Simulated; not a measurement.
# MnSb, r2SCAN: a self-consistent calculation at fixed positions

Program: an electronic-structure code (development build), plane waves with its own PAW datasets. The cell is a known structure type with other elements put in, at an estimated volume. It was generated, and needn't be a real material.

## Input

Lengths are in Å, energies in eV and positions fractional. Keys for the starting density, mixing and convergence are left out.

```yaml
crystal:
  lattice:
    - [0.0, 2.845756, 2.845756]
    - [2.845756, 0.0, 2.845756]
    - [2.845756, 2.845756, 0.0]
  atoms:
    - { symbol: Mn, position: [0.0, 0.0, 0.0] }
    - { symbol: Sb, position: [0.5, 0.5, 0.5] }
kpoints:
  mp_grid: { grid: [6, 6, 6], shift: [0.0, 0.0, 0.0] }
magnetization:
  spin_polarized: false
scf:
  occupations: { method: fermi_dirac, width: 0.0341 }
  lower_state_search: "off"
hamiltonian:
  pseudopotentials: { kind: paw }
  xc: r2scan
basis:
  ecutwfc: 500
```

## Result

- Free energy: -10400.3597 eV per cell, -5200.1799 eV per atom (its zero depends on the PAW datasets)
- Energy extrapolated to zero smearing: -10400.3424 eV per cell
- Valence electrons: 30
- k-points at the start of the run: 16
- Spin: not polarised

Electrons near each atom are the smooth valence density's integral over a sphere (radii in Å: Mn 1.40, Sb 1.40). The spheres may overlap, only waves up to 11 Å⁻¹ are summed, and the values aren't ionic charges.

| Atom | Electrons |
|---|---|
| Mn 1 | 14.10 |
| Sb 2 | 13.07 |

Long-wave Fourier components of the smooth valence density, as its integral over the cell times exp(-iG·r), in electrons:

| h k l | d, Å | Re | Im |
|---|---|---|---|
| 1 1 1 | 3.286 | 1.42 | 0.00 |
| 0 0 1 | 3.286 | 1.42 | 0.00 |
| 0 1 0 | 3.286 | 1.42 | 0.00 |
| 1 0 0 | 3.286 | 1.42 | 0.00 |
| 0 1 1 | 2.846 | 18.4 | 0.00 |
| 1 0 1 | 2.846 | 18.4 | 0.00 |
| 1 1 0 | 2.846 | 18.4 | 0.00 |
| 1 1 2 | 2.012 | 13.5 | 0.00 |
| 1 2 1 | 2.012 | 13.5 | 0.00 |
| 1 -1 0 | 2.012 | 13.5 | 0.00 |
| 2 1 1 | 2.012 | 13.5 | 0.00 |
| 0 1 -1 | 2.012 | 13.5 | 0.00 |
| 1 0 -1 | 2.012 | 13.5 | 0.00 |
| 1 2 0 | 1.716 | 1.57 | 0.00 |

A later search on this cell and these settings reached a state 1.7 meV per atom lower, so the state above isn't the ground state.
